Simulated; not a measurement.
# Zr4O11NBa4, r2SCAN: a self-consistent calculation at fixed positions

Program: an electronic-structure code (development build), plane waves with its own PAW datasets. The cell is a crystal's, with a point defect. It was generated, and needn't be a real material.

## Input

Lengths are in Å, energies in eV and positions fractional. Keys for the starting density, mixing and convergence are left out.

```yaml
crystal:
  lattice:
    - [4.240444, 4.240444, 0.0]
    - [-4.240444, 4.240444, 0.0]
    - [0.0, 0.0, 8.48088799]
  atoms:
    - { symbol: Zr, position: [0.0, 0.0, 0.0] }
    - { symbol: Zr, position: [0.0, 0.0, 0.5] }
    - { symbol: Zr, position: [0.5, 0.5, 0.0] }
    - { symbol: Zr, position: [0.5, 0.5, 0.5] }
    - { symbol: O, position: [0.25, 0.75, 0.0] }
    - { symbol: O, position: [0.25, 0.75, 0.5] }
    - { symbol: O, position: [0.75, 0.25, 0.0] }
    - { symbol: O, position: [0.75, 0.25, 0.5] }
    - { symbol: O, position: [0.25, 0.25, 0.0] }
    - { symbol: O, position: [0.25, 0.25, 0.5] }
    - { symbol: O, position: [0.75, 0.75, 0.0] }
    - { symbol: O, position: [0.75, 0.75, 0.5] }
    - { symbol: O, position: [0.0, 0.0, 0.25] }
    - { symbol: O, position: [0.0, 0.0, 0.75] }
    - { symbol: O, position: [0.5, 0.5, 0.25] }
    - { symbol: "N", position: [0.5, 0.5, 0.75], spin: 1.0 }
    - { symbol: Ba, position: [0.5, 0.0, 0.25] }
    - { symbol: Ba, position: [0.5, 0.0, 0.75] }
    - { symbol: Ba, position: [0.0, 0.5, 0.25] }
    - { symbol: Ba, position: [0.0, 0.5, 0.75] }
kpoints:
  mp_grid: { grid: [3, 3, 2], shift: [0.5, 0.5, 0.0] }
magnetization:
  spin_polarized: true
scf:
  occupations: { method: gaussian, width: 0.0781 }
hamiltonian:
  pseudopotentials: { kind: paw }
  xc: r2scan
basis:
  ecutwfc: 500
```

## Result

- Free energy: -47314.8114 eV per cell, -2365.7406 eV per atom (its zero depends on the PAW datasets)
- Energy extrapolated to zero smearing: -47314.8114 eV per cell
- Valence electrons: 159
- k-points at the start of the run: 10 (the crystal's symmetry wasn't imposed)
- Spin: collinear
- Total spin moment of the cell: about 1.0 μB

Electrons near each atom are the smooth valence density's integral over a sphere (radii in Å: Zr 1.40, O 0.95, N 1.02, Ba 1.40). The spheres may overlap, only waves up to 11 Å⁻¹ are summed, and the values aren't ionic charges. The spin moments are the program's own, from other spheres that don't overlap.

| Atom | Electrons | Spin moment, μB |
|---|---|---|
| Zr 1 | 10.28 | 0.00 |
| Zr 2 | 10.28 | 0.00 |
| Zr 3 | 10.34 | -0.01 |
| Zr 4 | 10.34 | -0.01 |
| O 5 | 5.74 | 0.00 |
| O 6 | 5.74 | 0.00 |
| O 7 | 5.74 | 0.00 |
| O 8 | 5.74 | 0.00 |
| O 9 | 5.73 | 0.04 |
| O 10 | 5.73 | 0.04 |
| O 11 | 5.73 | 0.04 |
| O 12 | 5.73 | 0.04 |
| O 13 | 5.74 | 0.01 |
| O 14 | 5.74 | 0.01 |
| O 15 | 5.74 | 0.00 |
| N 16 | 4.81 | 0.62 |
| Ba 17 | 7.35 | 0.00 |
| Ba 18 | 7.35 | 0.01 |
| Ba 19 | 7.35 | 0.00 |
| Ba 20 | 7.35 | 0.01 |

Long-wave Fourier components of the smooth valence density, as its integral over the cell times exp(-iG·r), in electrons:

| h k l | d, Å | Re | Im |
|---|---|---|---|
| 0 0 1 | 8.481 | 0.00 | -1.03 |
| 0 1 0 | 5.997 | 1.00 | 0.00 |
| 1 0 0 | 5.997 | 1.00 | 0.00 |
| 0 1 1 | 4.896 | 0.00 | 1.08 |
| 0 1 -1 | 4.896 | 0.00 | -1.08 |
| 1 0 1 | 4.896 | 0.00 | 1.08 |
| 1 0 -1 | 4.896 | 0.00 | -1.08 |
| 1 1 0 | 4.240 | 30.0 | 0.00 |
| 1 -1 0 | 4.240 | 29.8 | 0.00 |
| 0 0 2 | 4.240 | 32.0 | 0.00 |
| 1 1 1 | 3.793 | 0.00 | -1.03 |
| 1 1 -1 | 3.793 | 0.00 | 1.03 |
| 1 -1 1 | 3.793 | 0.00 | -1.15 |
| 1 -1 -1 | 3.793 | 0.00 | 1.15 |

This state isn't known to be the ground state.
